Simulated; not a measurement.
# N4Be4Y2, PBE: a self-consistent calculation at fixed positions

Program: an electronic-structure code (development build), plane waves with its own PAW datasets. The cell is a known structure type with other elements put in, then strained and with its atoms displaced. It was generated, and needn't be a real material.

## Input

Lengths are in Å, energies in eV and positions fractional. Keys for the starting density, mixing and convergence are left out.

```yaml
crystal:
  lattice:
    - [-2.840272, 2.77294, 3.435002]
    - [2.831852, -2.870944, 3.50742]
    - [2.832429, 2.863101, -3.514228]
  atoms:
    - { symbol: "N", position: [0.339029, 0.844053, 0.181985] }
    - { symbol: "N", position: [0.838937, 0.683331, 0.503846] }
    - { symbol: "N", position: [0.652254, 0.15687, 0.839244] }
    - { symbol: "N", position: [0.164927, 0.338788, 0.491505] }
    - { symbol: Be, position: [0.860486, 0.372325, 0.250182] }
    - { symbol: Be, position: [0.408862, 0.134901, 0.518425] }
    - { symbol: Be, position: [0.118127, 0.603676, 0.75138] }
    - { symbol: Be, position: [0.636562, 0.894327, 0.509279] }
    - { symbol: "Y", position: [0.253961, 0.237581, 0.994464] }
    - { symbol: "Y", position: [0.766899, 0.755458, 0.011408] }
kpoints:
  mp_grid: { grid: [4, 4, 5], shift: [0.5, 0.5, 0.0] }
magnetization:
  spin_polarized: false
scf:
  occupations: { method: fermi_dirac, width: 0.0226 }
  lower_state_search: "off"
hamiltonian:
  pseudopotentials: { kind: paw }
  xc: pbe
basis:
  ecutwfc: 420
```

## Result

- Free energy: -9613.7650 eV per cell, -961.3765 eV per atom (its zero depends on the PAW datasets)
- Energy extrapolated to zero smearing: -9613.7623 eV per cell
- Valence electrons: 50
- k-points at the start of the run: 40
- Spin: not polarised

Electrons near each atom are the smooth valence density's integral over a sphere (radii in Å: N 1.02, Be 1.31, Y 1.40). The spheres may overlap, only waves up to 11 Å⁻¹ are summed, and the values aren't ionic charges.

| Atom | Electrons |
|---|---|
| N 1 | 5.03 |
| N 2 | 4.99 |
| N 3 | 5.08 |
| N 4 | 4.98 |
| Be 5 | 3.79 |
| Be 6 | 3.92 |
| Be 7 | 3.49 |
| Be 8 | 3.89 |
| Y 9 | 8.91 |
| Y 10 | 8.90 |

Long-wave Fourier components of the smooth valence density, as its integral over the cell times exp(-iG·r), in electrons:

| h k l | d, Å | Re | Im |
|---|---|---|---|
| 0 1 -1 | 4.436 | 0.12 | -0.46 |
| 1 0 -1 | 4.394 | -0.29 | 0.27 |
| 0 1 0 | 4.383 | 1.54 | -0.03 |
| 1 0 0 | 4.315 | 0.18 | 0.13 |
| 1 -1 0 | 4.000 | 7.50 | -1.21 |
| 0 0 1 | 3.989 | 7.43 | -0.47 |
| 1 1 -1 | 3.470 | 6.23 | 0.28 |
| 1 -1 -1 | 2.832 | 3.16 | -1.13 |
| 1 -1 1 | 2.817 | 3.43 | -1.20 |
| 1 1 -2 | 2.647 | -12.5 | 1.38 |
| 0 2 -1 | 2.645 | -12.8 | -1.57 |
| 2 0 -1 | 2.598 | -12.6 | 0.04 |
| 1 1 0 | 2.591 | -13.2 | 1.09 |
| 1 -2 1 | 2.392 | 7.60 | 0.72 |

This state isn't known to be the ground state.
